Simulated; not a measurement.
# Ag2Gd2, PBE +U: a self-consistent calculation at fixed positions

Program: an electronic-structure code (development build), plane waves with its own PAW datasets. The cell matches entry 1509358 of the Crystallography Open Database, at 1.024 times its volume per atom.

## Input

Lengths are in Å, energies in eV and positions fractional. Keys for the starting density, mixing and convergence are left out.

```yaml
crystal:
  lattice:
    - [3.68905032, 3.68905032, 0.0]
    - [3.68905032, -3.68905032, 0.0]
    - [0.0, 0.0, 3.68905032]
  atoms:
    - { symbol: Ag, position: [0.0, 0.0, 0.0] }
    - { symbol: Ag, position: [0.5, 0.5, 0.0] }
    - { symbol: Gd, position: [0.0, 0.5, 0.5], spin: 7.0 }
    - { symbol: Gd, position: [0.5, 0.0, 0.5], spin: -7.0 }
kpoints:
  mp_grid: { grid: [4, 4, 5], shift: [0.5, 0.5, 0.0] }
magnetization:
  spin_polarized: true
scf:
  occupations: { method: fermi_dirac }
hamiltonian:
  pseudopotentials: { kind: paw }
  xc: pbe
  hubbard:
    projectors: all-electron-ortho-atomic
    sites: [{ species: Gd, l: f, u_eff: 3.0 }]
basis:
  ecutwfc: 420
```

## Result

- Free energy: -33846.6450 eV per cell, -8461.6612 eV per atom (its zero depends on the PAW datasets)
- Energy extrapolated to zero smearing: -33846.6049 eV per cell
- Valence electrons: 74
- k-points at the start of the run: 9
- Spin: collinear
- Total spin moment of the cell: about 0.0 μB

Electrons near each atom are the smooth valence density's integral over a sphere (radii in Å: Ag 1.40, Gd 1.40). The spheres may overlap, only waves up to 11 Å⁻¹ are summed, and the values aren't ionic charges. The spin moments are the program's own, from other spheres that don't overlap.

| Atom | Electrons | Spin moment, μB |
|---|---|---|
| Ag 1 | 18.10 | 0.00 |
| Ag 2 | 18.10 | 0.00 |
| Gd 3 | 15.63 | 7.20 |
| Gd 4 | 15.63 | -7.20 |

Long-wave Fourier components of the smooth valence density, as its integral over the cell times exp(-iG·r), in electrons:

| h k l | d, Å | Re | Im |
|---|---|---|---|
| 0 0 1 | 3.689 | 4.65 | 0.00 |
| 1 1 0 | 3.689 | 4.61 | 0.00 |
| 1 -1 0 | 3.689 | 4.61 | 0.00 |
| 0 2 0 | 2.609 | 40.6 | 0.00 |
| 1 1 1 | 2.609 | 40.6 | 0.00 |
| 1 1 -1 | 2.609 | 40.6 | 0.00 |
| 1 -1 1 | 2.609 | 40.6 | 0.00 |
| 1 -1 -1 | 2.609 | 40.6 | 0.00 |
| 2 0 0 | 2.609 | 40.6 | 0.00 |
| 0 2 1 | 2.130 | 3.53 | 0.00 |
| 0 2 -1 | 2.130 | 3.53 | 0.00 |
| 2 0 1 | 2.130 | 3.53 | 0.00 |
| 2 0 -1 | 2.130 | 3.53 | 0.00 |
| 0 0 2 | 1.845 | 26.1 | 0.00 |

This state isn't known to be the ground state.
